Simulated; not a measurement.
# Zn6P4, r2SCAN +U: a self-consistent calculation at fixed positions

Program: an electronic-structure code (development build), plane waves with its own PAW datasets. The cell is strained, with displaced atoms. It was generated, and needn't be a real material.

## Input

Lengths are in Å, energies in eV and positions fractional. Keys for the starting density, mixing and convergence are left out.

```yaml
crystal:
  lattice:
    - [5.758886, -0.050835, 0.093425]
    - [-0.050835, 5.741238, -0.026255]
    - [0.093425, -0.026255, 5.753878]
  atoms:
    - { symbol: Zn, position: [0.974874, 0.476812, 0.482912] }
    - { symbol: Zn, position: [0.036265, 0.554394, 0.001478] }
    - { symbol: Zn, position: [0.485404, 0.981517, 0.508858] }
    - { symbol: Zn, position: [0.028041, 0.976827, 0.566462] }
    - { symbol: Zn, position: [0.50571, 0.963527, 0.006289] }
    - { symbol: Zn, position: [0.542806, 0.483628, 0.998567] }
    - { symbol: P, position: [0.250605, 0.262614, 0.227689] }
    - { symbol: P, position: [0.224139, 0.761622, 0.810205] }
    - { symbol: P, position: [0.740222, 0.687478, 0.197844] }
    - { symbol: P, position: [0.756126, 0.220727, 0.697865] }
kpoints:
  mp_grid: { grid: [3, 3, 3], shift: [0.0, 0.5, 0.5] }
magnetization:
  spin_polarized: false
scf:
  occupations: { method: fermi_dirac }
  lower_state_search: "off"
hamiltonian:
  pseudopotentials: { kind: paw }
  xc: r2scan
  hubbard:
    projectors: all-electron-ortho-atomic
    sites: [{ species: Zn, l: d, u_eff: 5.47 }]
basis:
  ecutwfc: 500
```

## Result

- Free energy: -22987.7232 eV per cell, -2298.7723 eV per atom (its zero depends on the PAW datasets)
- Energy extrapolated to zero smearing: -22987.7091 eV per cell
- Valence electrons: 92
- k-points at the start of the run: 14
- Spin: not polarised

Electrons near each atom are the smooth valence density's integral over a sphere (radii in Å: Zn 1.40, P 1.39). The spheres may overlap, only waves up to 11 Å⁻¹ are summed, and the values aren't ionic charges.

| Atom | Electrons |
|---|---|
| Zn 1 | 11.31 |
| Zn 2 | 11.92 |
| Zn 3 | 11.15 |
| Zn 4 | 11.42 |
| Zn 5 | 11.32 |
| Zn 6 | 11.62 |
| P 7 | 4.50 |
| P 8 | 5.15 |
| P 9 | 5.05 |
| P 10 | 4.73 |

Eigenvalues of the Hubbard occupation matrices (for one spin):

- Zn 1 3d: 1.00 1.00 1.00 1.00 1.00
- Zn 2 3d: 0.99 0.99 1.00 1.00 1.00
- Zn 3 3d: 1.00 1.00 1.00 1.00 1.00
- Zn 4 3d: 0.99 0.99 1.00 1.00 1.00
- Zn 5 3d: 1.00 1.00 1.00 1.00 1.00
- Zn 6 3d: 0.99 1.00 1.00 1.00 1.00

Long-wave Fourier components of the smooth valence density, as its integral over the cell times exp(-iG·r), in electrons:

| h k l | d, Å | Re | Im |
|---|---|---|---|
| 1 0 0 | 5.756 | 0.38 | -0.30 |
| 0 0 1 | 5.751 | 2.99 | 3.05 |
| 0 1 0 | 5.740 | -0.49 | 5.81 |
| 1 0 1 | 4.136 | -17.2 | 3.45 |
| 1 -1 0 | 4.101 | -19.9 | -5.76 |
| 0 1 -1 | 4.081 | -17.4 | -1.11 |
| 0 1 1 | 4.045 | -19.3 | 13.1 |
| 1 1 0 | 4.029 | -16.5 | -3.76 |
| 1 0 -1 | 4.004 | -18.4 | -3.04 |
| 1 -1 1 | 3.386 | 2.55 | -4.23 |
| 1 1 1 | 3.326 | -0.69 | 18.7 |
| 1 -1 -1 | 3.294 | 1.17 | 3.78 |
| 1 1 -1 | 3.275 | 2.01 | -6.55 |
| 2 0 0 | 2.878 | 39.8 | -7.81 |

This state isn't known to be the ground state.
